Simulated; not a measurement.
# Pb2P7N2F2, r2SCAN: a self-consistent calculation at fixed positions

Program: an electronic-structure code (development build), plane waves with its own PAW datasets. The cell is a known structure type with other elements put in, then strained and with its atoms displaced. It was generated, and needn't be a real material.

## Input

Lengths are in Å, energies in eV and positions fractional. Keys for the starting density, mixing and convergence are left out.

```yaml
crystal:
  lattice:
    - [-5.910461, -0.000245, -0.061596]
    - [0.05847, -0.046607, 5.499606]
    - [0.029592, 8.203849, 2.678312]
  atoms:
    - { symbol: Pb, position: [0.017991, 0.10714, 0.753927] }
    - { symbol: Pb, position: [0.007753, 0.874872, 0.237678] }
    - { symbol: P, position: [0.493473, 0.294885, 0.763038] }
    - { symbol: P, position: [0.506145, 0.051095, 0.234902] }
    - { symbol: P, position: [0.281596, 0.660737, 0.638225] }
    - { symbol: P, position: [0.702967, 0.30408, 0.370553] }
    - { symbol: P, position: [0.698425, 0.68095, 0.622691] }
    - { symbol: P, position: [0.283216, 0.302851, 0.380048] }
    - { symbol: "N", position: [0.489272, 0.546886, 0.681937] }
    - { symbol: "N", position: [0.496278, 0.21785, 0.33296] }
    - { symbol: F, position: [0.743309, 0.76742, 0.004856] }
    - { symbol: F, position: [0.260069, 0.770978, 0.004492] }
    - { symbol: P, position: [0.992855, 0.301514, 0.998116] }
kpoints:
  mp_grid: { grid: [3, 4, 3], shift: [0.0, 0.5, 0.5] }
magnetization:
  spin_polarized: false
scf:
  occupations: { method: cold, width: 0.0487 }
  lower_state_search: "off"
hamiltonian:
  pseudopotentials: { kind: paw }
  xc: r2scan
basis:
  ecutwfc: 500
```

## Result

- Free energy: -31521.0367 eV per cell, -2424.6951 eV per atom (its zero depends on the PAW datasets)
- Energy extrapolated to zero smearing: -31521.0360 eV per cell
- Valence electrons: 87
- k-points at the start of the run: 18
- Spin: not polarised

Electrons near each atom are the smooth valence density's integral over a sphere (radii in Å: Pb 1.40, P 1.39, N 1.02, F 0.96). The spheres may overlap, only waves up to 11 Å⁻¹ are summed, and the values aren't ionic charges.

| Atom | Electrons |
|---|---|
| Pb 1 | 11.84 |
| Pb 2 | 11.85 |
| P 3 | 6.17 |
| P 4 | 5.79 |
| P 5 | 6.02 |
| P 6 | 6.05 |
| P 7 | 5.75 |
| P 8 | 5.68 |
| N 9 | 6.50 |
| N 10 | 6.40 |
| F 11 | 6.60 |
| F 12 | 6.61 |
| P 13 | 4.00 |

Long-wave Fourier components of the smooth valence density, as its integral over the cell times exp(-iG·r), in electrons:

| h k l | d, Å | Re | Im |
|---|---|---|---|
| 0 0 1 | 8.226 | 3.90 | 0.09 |
| 1 0 0 | 5.910 | 5.72 | -2.30 |
| 0 1 0 | 5.242 | 10.2 | 2.90 |
| 0 1 1 | 5.188 | 9.94 | 3.21 |
| 1 0 -1 | 4.800 | 7.73 | 0.54 |
| 1 0 1 | 4.799 | 10.7 | 0.11 |
| 0 0 2 | 4.113 | -14.0 | -1.27 |
| 1 -1 0 | 3.961 | 15.7 | -4.30 |
| 1 -1 -1 | 3.938 | 13.9 | -5.44 |
| 0 1 -1 | 3.917 | 2.34 | 19.1 |
| 1 1 0 | 3.883 | 14.5 | 3.03 |
| 1 1 1 | 3.861 | 14.7 | 2.62 |
| 0 1 2 | 3.850 | 3.37 | 16.2 |
| 1 0 -2 | 3.377 | -6.62 | 2.87 |

This state isn't known to be the ground state.
